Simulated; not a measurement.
# AsP, a composed functional: a self-consistent calculation at fixed positions

Program: an electronic-structure code (development build), plane waves with its own PAW datasets. The cell is a slab in vacuum. It was generated, and needn't be a real material.

## Input

Lengths are in Å, energies in eV and positions fractional. Keys for the starting density, mixing and convergence are left out.

```yaml
crystal:
  lattice:
    - [4.151537, 0.0, 0.0]
    - [2.073483, -3.596491, 0.0]
    - [0.0, 0.0, 17.5221437]
  atoms:
    - { symbol: As, position: [0.165334, 0.084781, 0.48510046] }
    - { symbol: P, position: [0.45292, 0.495173, 0.51489954] }
kpoints:
  mp_grid: { grid: [5, 5, 1], shift: [0.0, 0.0, 0.0] }
magnetization:
  spin_polarized: false
scf:
  occupations: { method: gaussian, width: 0.0205 }
  lower_state_search: "off"
hamiltonian:
  pseudopotentials: { kind: paw }
  xc: { exchange: rpw86, correlation: pbe }
efield:
  axis: 3
  dipole_correction: true
basis:
  ecutwfc: 420
```

## Result

- Free energy: -5655.9990 eV per cell, -2827.9995 eV per atom (its zero depends on the PAW datasets)
- Energy extrapolated to zero smearing: -5655.9990 eV per cell
- Valence electrons: 20
- k-points at the start of the run: 13
- Spin: not polarised

Electrons near each atom are the smooth valence density's integral over a sphere (radii in Å: As 1.40, P 1.39). The spheres may overlap, only waves up to 11 Å⁻¹ are summed, and the values aren't ionic charges.

| Atom | Electrons |
|---|---|
| As 1 | 13.97 |
| P 2 | 4.40 |

Long-wave Fourier components of the smooth valence density, as its integral over the cell times exp(-iG·r), in electrons:

| h k l | d, Å | Re | Im |
|---|---|---|---|
| 0 0 1 | 17.522 | -19.5 | -0.92 |
| 0 0 2 | 8.761 | 18.2 | 1.80 |
| 0 0 3 | 5.841 | -16.2 | -2.61 |
| 0 0 4 | 4.380 | 14.0 | 3.33 |
| 1 0 0 | 3.597 | 3.30 | -10.3 |
| 0 1 0 | 3.596 | 7.12 | -5.67 |
| 1 1 0 | 3.595 | 2.33 | -10.3 |
| 1 0 1 | 3.523 | -4.13 | 9.40 |
| 1 0 -1 | 3.523 | -2.47 | 10.9 |
| 0 1 1 | 3.523 | -7.58 | 4.49 |
| 0 1 -1 | 3.523 | -6.55 | 6.67 |
| 1 1 1 | 3.521 | -3.35 | 10.4 |
| 1 1 -1 | 3.521 | -1.14 | 10.0 |
| 0 0 5 | 3.504 | -11.7 | -3.92 |

This state isn't known to be the ground state.
